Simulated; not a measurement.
# Rh2Zr4, r2SCAN: a self-consistent calculation at fixed positions

Program: an electronic-structure code (development build), plane waves with its own PAW datasets. The cell matches entry 1524522 of the Crystallography Open Database, at 0.988 times its volume per atom.

## Input

Lengths are in Å, energies in eV and positions fractional. Keys for the starting density, mixing and convergence are left out.

```yaml
crystal:
  lattice:
    - [-3.23534009, 3.23534009, 2.79157654]
    - [3.23534009, -3.23534009, 2.79157654]
    - [3.23534009, 3.23534009, -2.79157654]
  atoms:
    - { symbol: Rh, position: [0.25, 0.25, 0.0] }
    - { symbol: Rh, position: [0.75, 0.75, 0.0] }
    - { symbol: Zr, position: [0.6667, 0.1667, 0.8334] }
    - { symbol: Zr, position: [0.1667, 0.3333, 0.5] }
    - { symbol: Zr, position: [0.3333, 0.8333, 0.1666] }
    - { symbol: Zr, position: [0.8333, 0.6667, 0.5] }
kpoints:
  mp_grid: { grid: [4, 4, 4], shift: [0.0, 0.0, 0.0] }
magnetization:
  spin_polarized: false
scf:
  occupations: { method: fermi_dirac }
  lower_state_search: "off"
hamiltonian:
  pseudopotentials: { kind: paw }
  xc: r2scan
basis:
  ecutwfc: 500
```

## Result

- Free energy: -29614.3184 eV per cell, -4935.7197 eV per atom (its zero depends on the PAW datasets)
- Energy extrapolated to zero smearing: -29614.2044 eV per cell
- Valence electrons: 82
- k-points at the start of the run: 13
- Spin: not polarised

Electrons near each atom are the smooth valence density's integral over a sphere (radii in Å: Rh 1.40, Zr 1.40). The spheres may overlap, only waves up to 11 Å⁻¹ are summed, and the values aren't ionic charges.

| Atom | Electrons |
|---|---|
| Rh 1 | 16.58 |
| Rh 2 | 16.58 |
| Zr 3 | 10.06 |
| Zr 4 | 10.06 |
| Zr 5 | 10.06 |
| Zr 6 | 10.06 |

Long-wave Fourier components of the smooth valence density, as its integral over the cell times exp(-iG·r), in electrons:

| h k l | d, Å | Re | Im |
|---|---|---|---|
| 0 0 1 | 4.575 | 19.0 | 0.00 |
| 1 -1 0 | 4.575 | 19.0 | 0.00 |
| 1 -1 1 | 3.235 | 10.0 | 0.00 |
| 1 -1 -1 | 3.235 | 10.0 | 0.00 |
| 1 1 -1 | 2.792 | 1.31 | 0.00 |
| 0 1 1 | 2.569 | 14.4 | 0.00 |
| 0 1 -2 | 2.569 | -14.4 | 0.00 |
| 1 0 1 | 2.569 | -14.4 | 0.00 |
| 1 0 -2 | 2.569 | 14.4 | 0.00 |
| 1 -2 0 | 2.569 | -14.4 | 0.00 |
| 1 -2 1 | 2.569 | 14.4 | 0.00 |
| 2 -1 0 | 2.569 | 14.4 | 0.00 |
| 2 -1 -1 | 2.569 | -14.4 | 0.00 |
| 0 2 -1 | 2.383 | -21.1 | 0.00 |

This state isn't known to be the ground state.
